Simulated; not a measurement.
# Tl2Ba3Cl2O5, a composed functional: a self-consistent calculation at fixed positions

Program: an electronic-structure code (development build), plane waves with its own PAW datasets. The cell is strained, with displaced atoms. It was generated, and needn't be a real material.

## Input

Lengths are in Å, energies in eV and positions fractional. Keys for the starting density, mixing and convergence are left out.

```yaml
crystal:
  lattice:
    - [0.082807, 4.367775, 0.05576]
    - [4.522306, 0.082807, 0.1471]
    - [1.873639, 2.062706, -12.635825]
  atoms:
    - { symbol: Tl, position: [0.578903, 0.582938, 0.830644] }
    - { symbol: Tl, position: [0.409581, 0.419368, 0.166647] }
    - { symbol: Ba, position: [0.994626, 0.995162, 0.003329] }
    - { symbol: Ba, position: [0.158886, 0.16503, 0.669415] }
    - { symbol: Ba, position: [0.834706, 0.823546, 0.328631] }
    - { symbol: Cl, position: [0.705158, 0.71672, 0.577524] }
    - { symbol: Cl, position: [0.281184, 0.284718, 0.418522] }
    - { symbol: O, position: [0.499113, 0.496223, 0.99727] }
    - { symbol: O, position: [0.593878, 0.079108, 0.812911] }
    - { symbol: O, position: [0.099296, 0.598365, 0.820853] }
    - { symbol: O, position: [0.404331, 0.924371, 0.178868] }
    - { symbol: O, position: [0.917599, 0.404167, 0.185795] }
kpoints:
  mp_grid: { grid: [4, 4, 2], shift: [0.0, 0.5, 0.0] }
magnetization:
  spin_polarized: false
scf:
  occupations: { method: fermi_dirac, width: 0.0686 }
  lower_state_search: "off"
hamiltonian:
  pseudopotentials: { kind: paw }
  xc: { exchange: { rpbe: 0.4, pbe: 0.6 }, correlation: pbe }
basis:
  ecutwfc: 420
```

## Result

- Free energy: -45771.7366 eV per cell, -3814.3114 eV per atom (its zero depends on the PAW datasets)
- Energy extrapolated to zero smearing: -45771.7215 eV per cell
- Valence electrons: 100
- k-points at the start of the run: 16
- Spin: not polarised

Electrons near each atom are the smooth valence density's integral over a sphere (radii in Å: Tl 1.40, Ba 1.40, Cl 1.28, O 0.95). The spheres may overlap, only waves up to 11 Å⁻¹ are summed, and the values aren't ionic charges.

| Atom | Electrons |
|---|---|
| Tl 1 | 11.41 |
| Tl 2 | 11.39 |
| Ba 3 | 7.29 |
| Ba 4 | 7.34 |
| Ba 5 | 7.34 |
| Cl 6 | 6.24 |
| Cl 7 | 6.24 |
| O 8 | 5.62 |
| O 9 | 5.55 |
| O 10 | 5.58 |
| O 11 | 5.56 |
| O 12 | 5.59 |

Long-wave Fourier components of the smooth valence density, as its integral over the cell times exp(-iG·r), in electrons:

| h k l | d, Å | Re | Im |
|---|---|---|---|
| 0 0 1 | 12.714 | 16.5 | -0.17 |
| 0 0 2 | 6.357 | -14.8 | -0.32 |
| 0 1 0 | 4.494 | -11.9 | 0.33 |
| 0 1 1 | 4.394 | -13.1 | 0.46 |
| 1 0 0 | 4.319 | -12.0 | -0.91 |
| 1 0 1 | 4.285 | -12.8 | -1.71 |
| 0 0 3 | 4.238 | -17.4 | -0.52 |
| 0 1 -1 | 4.096 | -2.96 | -0.14 |
| 1 0 -1 | 3.918 | -3.31 | 0.41 |
| 0 1 2 | 3.879 | -4.36 | -0.86 |
| 1 0 2 | 3.843 | -3.73 | 0.12 |
| 0 1 -2 | 3.491 | 9.58 | 1.28 |
| 1 0 -2 | 3.352 | 8.54 | 0.23 |
| 1 0 3 | 3.274 | 8.36 | 1.79 |

This state isn't known to be the ground state.
